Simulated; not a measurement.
# TbSi2Ag2, a composed functional +U: a self-consistent calculation at fixed positions

Program: an electronic-structure code (development build), plane waves with its own PAW datasets. The cell is strained, with displaced atoms. It was generated, and needn't be a real material.

## Input

Lengths are in Å, energies in eV and positions fractional. Keys for the starting density, mixing and convergence are left out.

```yaml
crystal:
  lattice:
    - [0.059719, 4.113201, -0.091448]
    - [4.11993, 0.059719, 0.001458]
    - [2.087931, 2.205173, -5.191522]
  atoms:
    - { symbol: Tb, position: [0.010438, 0.974149, 0.009147] }
    - { symbol: Si, position: [0.425067, 0.39386, 0.188448] }
    - { symbol: Si, position: [0.551841, 0.599969, 0.805348] }
    - { symbol: Ag, position: [0.724585, 0.175541, 0.547042] }
    - { symbol: Ag, position: [0.244381, 0.770641, 0.497326] }
kpoints:
  mp_grid: { grid: [5, 5, 4], shift: [0.0, 0.0, 0.0] }
magnetization:
  spin_polarized: false
scf:
  occupations: { method: tetrahedron }
hamiltonian:
  pseudopotentials: { kind: paw }
  xc: { exchange: r2scan, correlation: pbesol }
  hubbard:
    projectors: all-electron-ortho-atomic
    sites: [{ species: Tb, l: f, u_eff: 6.66 }]
basis:
  ecutwfc: 500
```

## Result

- Free energy: -26470.3530 eV per cell, -5294.0706 eV per atom (its zero depends on the PAW datasets)
- Valence electrons: 65
- k-points at the start of the run: 51
- Spin: not polarised

Electrons near each atom are the smooth valence density's integral over a sphere (radii in Å: Tb 1.40, Si 1.40, Ag 1.40). The spheres may overlap, only waves up to 11 Å⁻¹ are summed, and the values aren't ionic charges.

| Atom | Electrons |
|---|---|
| Tb 1 | 16.72 |
| Si 2 | 3.83 |
| Si 3 | 4.07 |
| Ag 4 | 18.40 |
| Ag 5 | 18.35 |

Eigenvalues of the Hubbard occupation matrices (for one spin):

- Tb 1 4f: 0.01 0.01 0.01 1.00 1.00 1.00 1.00

Long-wave Fourier components of the smooth valence density, as its integral over the cell times exp(-iG·r), in electrons:

| h k l | d, Å | Re | Im |
|---|---|---|---|
| 0 0 1 | 5.143 | -14.6 | 3.64 |
| 1 0 1 | 3.877 | 8.03 | -1.81 |
| 0 1 0 | 3.826 | 18.8 | 3.59 |
| 0 1 1 | 3.821 | 6.00 | 1.18 |
| 1 0 0 | 3.757 | 8.10 | -1.34 |
| 1 1 1 | 2.952 | -10.9 | -2.44 |
| 1 -1 0 | 2.868 | -11.2 | -0.67 |
| 1 0 2 | 2.693 | 16.6 | -2.87 |
| 0 1 -1 | 2.637 | 0.76 | -0.83 |
| 0 1 2 | 2.633 | 10.1 | 0.54 |
| 1 1 2 | 2.595 | 32.9 | -0.41 |
| 1 0 -1 | 2.576 | 14.7 | 1.07 |
| 0 0 2 | 2.571 | 29.4 | -7.04 |
| 1 -1 1 | 2.540 | 29.5 | -7.04 |

This state isn't known to be the ground state.
